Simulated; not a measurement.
# Al2O2Cl2, PBE: a self-consistent calculation at fixed positions

Program: an electronic-structure code (development build), plane waves with its own PAW datasets. The cell matches entry 9009194 of the Crystallography Open Database, at 1.032 times its volume per atom.

## Input

Lengths are in Å, energies in eV and positions fractional. Keys for the starting density, mixing and convergence are left out.

```yaml
crystal:
  lattice:
    - [3.658623, 0.0, 0.0]
    - [0.0, 3.648517, 0.0]
    - [0.0, 0.0, 7.751835]
  atoms:
    - { symbol: Al, position: [0.0, 0.5, 0.07] }
    - { symbol: Al, position: [0.5, 0.0, 0.93] }
    - { symbol: O, position: [0.0, 0.0, 0.94] }
    - { symbol: O, position: [0.5, 0.5, 0.06] }
    - { symbol: Cl, position: [0.0, 0.0, 0.3] }
    - { symbol: Cl, position: [0.5, 0.5, 0.7] }
kpoints:
  mp_grid: { grid: [5, 5, 3], shift: [0.5, 0.0, 0.5] }
magnetization:
  spin_polarized: false
scf:
  occupations: { method: fermi_dirac }
  lower_state_search: "off"
hamiltonian:
  pseudopotentials: { kind: paw }
  xc: pbe
basis:
  ecutwfc: 420
```

## Result

- Free energy: -4376.1139 eV per cell, -729.3523 eV per atom (its zero depends on the PAW datasets)
- Energy extrapolated to zero smearing: -4376.1139 eV per cell
- Valence electrons: 32
- k-points at the start of the run: 18
- Spin: not polarised

Electrons near each atom are the smooth valence density's integral over a sphere (radii in Å: Al 1.40, O 0.95, Cl 1.28). The spheres may overlap, only waves up to 11 Å⁻¹ are summed, and the values aren't ionic charges.

| Atom | Electrons |
|---|---|
| Al 1 | 3.00 |
| Al 2 | 3.00 |
| O 3 | 5.84 |
| O 4 | 5.84 |
| Cl 5 | 6.20 |
| Cl 6 | 6.20 |

Long-wave Fourier components of the smooth valence density, as its integral over the cell times exp(-iG·r), in electrons:

| h k l | d, Å | Re | Im |
|---|---|---|---|
| 0 0 1 | 7.752 | 10.7 | 0.00 |
| 0 0 2 | 3.876 | 0.91 | 0.00 |
| 1 0 1 | 3.309 | 0.00 | -4.53 |
| 1 0 -1 | 3.309 | 0.00 | 4.53 |
| 0 1 1 | 3.301 | 0.00 | -3.63 |
| 0 1 -1 | 3.301 | 0.00 | 3.63 |
| 1 0 2 | 2.660 | 0.00 | 8.50 |
| 1 0 -2 | 2.660 | 0.00 | -8.50 |
| 0 1 2 | 2.657 | 0.00 | 9.31 |
| 0 1 -2 | 2.657 | 0.00 | -9.31 |
| 0 0 3 | 2.584 | 7.84 | 0.00 |
| 1 1 0 | 2.583 | 13.4 | 0.00 |
| 1 -1 0 | 2.583 | 13.4 | 0.00 |
| 1 1 1 | 2.451 | 5.69 | 0.00 |

This state isn't known to be the ground state.
